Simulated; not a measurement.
# Na2I2, a composed functional: a self-consistent calculation at fixed positions

Program: an electronic-structure code (development build), plane waves with its own PAW datasets. The cell is strained, with displaced atoms. It was generated, and needn't be a real material.

## Input

Lengths are in Å, energies in eV and positions fractional. Keys for the starting density, mixing and convergence are left out.

```yaml
crystal:
  lattice:
    - [-6.537565, 3.340307, 3.192062]
    - [3.29578, -0.066685, 3.312742]
    - [3.248982, 3.320594, -0.019887]
  atoms:
    - { symbol: Na, position: [0.005081, 0.988133, 0.045642] }
    - { symbol: Na, position: [0.521769, 0.514851, 0.462397] }
    - { symbol: I, position: [0.248331, 0.763016, 0.750569] }
    - { symbol: I, position: [0.761174, 0.261784, 0.271563] }
kpoints:
  mp_grid: { grid: [1, 3, 3], shift: [0, 0, 0] }
magnetization:
  spin_polarized: false
scf:
  occupations: { method: fermi_dirac }
hamiltonian:
  pseudopotentials: { kind: paw }
  xc:
    exchange: pbe
    correlation: pbe
    exx: { coeff: 0.383, omega: 0.159 }
basis:
  ecutwfc: 420
```

## Result

The hybrid ran on the mesh above. Its free energy and density were then corrected to a 3×5×5 mesh, by adding the change that a PBE run showed between the two meshes.

- Free energy: -18019.1569 eV per cell, -4504.7892 eV per atom (its zero depends on the PAW datasets)
- Valence electrons: 52
- k-points at the start of the run: 5
- Spin: not polarised

Electrons near each atom are the smooth valence density's integral over a sphere (radii in Å: Na 1.40, I 1.40). The spheres may overlap, only waves up to 11 Å⁻¹ are summed, and the values aren't ionic charges.

| Atom | Electrons |
|---|---|
| Na 1 | 8.17 |
| Na 2 | 8.15 |
| I 3 | 15.15 |
| I 4 | 15.17 |

Long-wave Fourier components of the smooth valence density, as its integral over the cell times exp(-iG·r), in electrons:

| h k l | d, Å | Re | Im |
|---|---|---|---|
| 1 0 0 | 7.545 | 1.34 | 0.80 |
| 0 0 1 | 4.025 | -1.75 | -3.67 |
| 0 1 0 | 4.018 | 0.12 | 1.22 |
| 1 -1 -1 | 3.946 | 0.71 | 3.38 |
| 1 -1 0 | 3.881 | -10.1 | -2.28 |
| 1 0 -1 | 3.808 | -10.6 | -1.78 |
| 0 1 1 | 3.779 | -9.73 | 3.07 |
| 2 0 0 | 3.772 | -9.94 | -0.98 |
| 1 0 1 | 3.341 | 35.3 | -3.66 |
| 1 1 0 | 3.286 | 35.2 | -3.62 |
| 2 -1 -1 | 3.270 | 34.7 | 0.14 |
| 2 -1 0 | 3.071 | -1.69 | 0.24 |
| 1 1 1 | 3.002 | -2.24 | -1.30 |
| 2 0 -1 | 2.996 | 0.40 | 4.73 |

This state isn't known to be the ground state.
